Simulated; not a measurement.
# HoB2, PBE: a self-consistent calculation at fixed positions

Program: an electronic-structure code (development build), plane waves with its own PAW datasets. The cell is a known structure type with other elements put in, at an estimated volume. It was generated, and needn't be a real material.

## Input

Lengths are in Å, energies in eV and positions fractional. Keys for the starting density, mixing and convergence are left out.

```yaml
crystal:
  lattice:
    - [0.0, 2.545381, 2.545381]
    - [2.545381, 0.0, 2.545381]
    - [2.545381, 2.545381, 0.0]
  atoms:
    - { symbol: Ho, position: [0.0, 0.0, 0.0] }
    - { symbol: B, position: [0.25, 0.25, 0.25] }
    - { symbol: B, position: [0.75, 0.75, 0.75] }
kpoints:
  mp_grid: { grid: [6, 6, 6], shift: [0.0, 0.0, 0.0] }
magnetization:
  spin_polarized: false
scf:
  occupations: { method: cold, width: 0.0131 }
  lower_state_search: "off"
hamiltonian:
  pseudopotentials: { kind: paw }
  xc: pbe
basis:
  ecutwfc: 420
```

## Result

- Free energy: -11624.4288 eV per cell, -3874.8096 eV per atom (its zero depends on the PAW datasets)
- Energy extrapolated to zero smearing: -11624.4292 eV per cell
- Valence electrons: 27
- k-points at the start of the run: 16
- Spin: not polarised

Electrons near each atom are the smooth valence density's integral over a sphere (radii in Å: Ho 1.40, B 1.15). The spheres may overlap, only waves up to 11 Å⁻¹ are summed, and the values aren't ionic charges.

| Atom | Electrons |
|---|---|
| Ho 1 | 20.12 |
| B 2 | 2.91 |
| B 3 | 2.91 |

Long-wave Fourier components of the smooth valence density, as the integral over the cell of the density times exp(-iG·r), in electrons:

| h k l | d, Å | Re | Im |
|---|---|---|---|
| 0 0 1 | 2.939 | 13.4 | 0.00 |
| 0 1 0 | 2.939 | 13.4 | 0.00 |
| 1 0 0 | 2.939 | 13.4 | 0.00 |
| 1 1 1 | 2.939 | 13.4 | 0.00 |
| 0 1 1 | 2.545 | 9.96 | 0.00 |
| 1 0 1 | 2.545 | 9.96 | 0.00 |
| 1 1 0 | 2.545 | 9.96 | 0.00 |
| 0 1 -1 | 1.800 | 8.59 | 0.00 |
| 1 0 -1 | 1.800 | 8.59 | 0.00 |
| 1 1 2 | 1.800 | 8.59 | 0.00 |
| 1 2 1 | 1.800 | 8.59 | 0.00 |
| 1 -1 0 | 1.800 | 8.59 | 0.00 |
| 2 1 1 | 1.800 | 8.59 | 0.00 |
| 0 1 2 | 1.535 | 6.14 | 0.00 |

This state isn't known to be the ground state. Spin polarisation was switched off, and a magnetic state may lie much lower.
